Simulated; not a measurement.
# Sb7Te8I8, LDA: a self-consistent calculation at fixed positions

Program: an electronic-structure code (development build), plane waves with its own PAW datasets. The cell is a crystal's, with a point defect. It was generated, and needn't be a real material.

## Input

Lengths are in Å, energies in eV and positions fractional. Keys for the starting density, mixing and convergence are left out.

```yaml
crystal:
  lattice:
    - [15.091568, -0.030044, 0.254208]
    - [1.56835, 7.145275, -0.011663]
    - [-2.212729, -2.118693, 7.546424]
  atoms:
    - { symbol: Sb, position: [0.365651, 0.537197, 0.557933] }
    - { symbol: Sb, position: [0.374203, 0.529738, 0.060822] }
    - { symbol: Sb, position: [0.865013, 0.524939, 0.576738] }
    - { symbol: Sb, position: [0.881128, 0.550205, 0.074977] }
    - { symbol: Sb, position: [0.119815, 0.490481, 0.91607] }
    - { symbol: Sb, position: [0.138015, 0.498237, 0.479854] }
    - { symbol: Sb, position: [0.624996, 0.444056, 0.910029] }
    - { symbol: Te, position: [0.047824, 0.236633, 0.609652] }
    - { symbol: Te, position: [0.01276, 0.289349, 0.039026] }
    - { symbol: Te, position: [0.58988, 0.221582, 0.576131] }
    - { symbol: Te, position: [0.548894, 0.178825, 0.056259] }
    - { symbol: Te, position: [0.434573, 0.757357, 0.908933] }
    - { symbol: Te, position: [0.453581, 0.727266, 0.399005] }
    - { symbol: Te, position: [0.960672, 0.711373, 0.894453] }
    - { symbol: Te, position: [0.925606, 0.731301, 0.365013] }
    - { symbol: I, position: [0.30724, 0.21969, 0.179953] }
    - { symbol: I, position: [0.335053, 0.193631, 0.752154] }
    - { symbol: I, position: [0.807566, 0.173271, 0.228043] }
    - { symbol: I, position: [0.824924, 0.175236, 0.707547] }
    - { symbol: I, position: [0.138544, 0.81952, 0.258464] }
    - { symbol: I, position: [0.165587, 0.804088, 0.760169] }
    - { symbol: I, position: [0.691223, 0.723866, 0.261893] }
    - { symbol: I, position: [0.672756, 0.799057, 0.775693] }
kpoints:
  mp_grid: { grid: [2, 3, 3], shift: [0.5, 0.5, 0.5] }
magnetization:
  spin_polarized: false
scf:
  occupations: { method: fermi_dirac }
  lower_state_search: "off"
hamiltonian:
  pseudopotentials: { kind: paw }
  xc: lda
total_charge: -2
basis:
  ecutwfc: 420
```

## Result

- Free energy: -157795.9805 eV per cell, -6860.6948 eV per atom (its zero depends on the PAW datasets)
- Energy extrapolated to zero smearing: -157795.8187 eV per cell
- Valence electrons: 371
- k-points at the start of the run: 9
- Spin: not polarised

Electrons near each atom are the smooth valence density's integral over a sphere (radii in Å: Sb 1.40, Te 1.40, I 1.40). The spheres may overlap, only waves up to 11 Å⁻¹ are summed, and the values aren't ionic charges.

| Atom | Electrons |
|---|---|
| Sb 1 | 12.96 |
| Sb 2 | 13.06 |
| Sb 3 | 12.96 |
| Sb 4 | 13.57 |
| Sb 5 | 13.18 |
| Sb 6 | 12.94 |
| Sb 7 | 12.95 |
| Te 8 | 14.10 |
| Te 9 | 14.28 |
| Te 10 | 14.04 |
| Te 11 | 13.94 |
| Te 12 | 14.11 |
| Te 13 | 14.08 |
| Te 14 | 14.32 |
| Te 15 | 14.34 |
| I 16 | 15.09 |
| I 17 | 15.09 |
| I 18 | 15.06 |
| I 19 | 15.05 |
| I 20 | 15.10 |
| I 21 | 15.13 |
| I 22 | 15.10 |
| I 23 | 15.04 |

Long-wave Fourier components of the smooth valence density, as its integral over the cell times exp(-iG·r), in electrons:

| h k l | d, Å | Re | Im |
|---|---|---|---|
| 1 0 0 | 14.441 | 16.7 | -0.14 |
| 0 0 1 | 7.571 | 21.9 | 17.5 |
| 1 0 -1 | 7.349 | -13.1 | 1.56 |
| 2 0 0 | 7.220 | 13.4 | 13.0 |
| 0 1 0 | 6.873 | -54.5 | 8.76 |
| 1 1 0 | 6.585 | -13.0 | 15.4 |
| 1 0 1 | 6.206 | -2.91 | -2.86 |
| 1 1 -1 | 6.175 | -14.5 | -5.61 |
| 0 1 -1 | 5.970 | -21.1 | -3.99 |
| 1 -1 0 | 5.886 | -17.9 | 5.53 |
| 2 0 -1 | 5.854 | -3.04 | -5.06 |
| 2 1 -1 | 5.425 | -0.66 | 10.6 |
| 2 1 0 | 5.380 | -8.44 | -10.1 |
| 1 -1 1 | 5.033 | -6.10 | -26.6 |

This state isn't known to be the ground state.
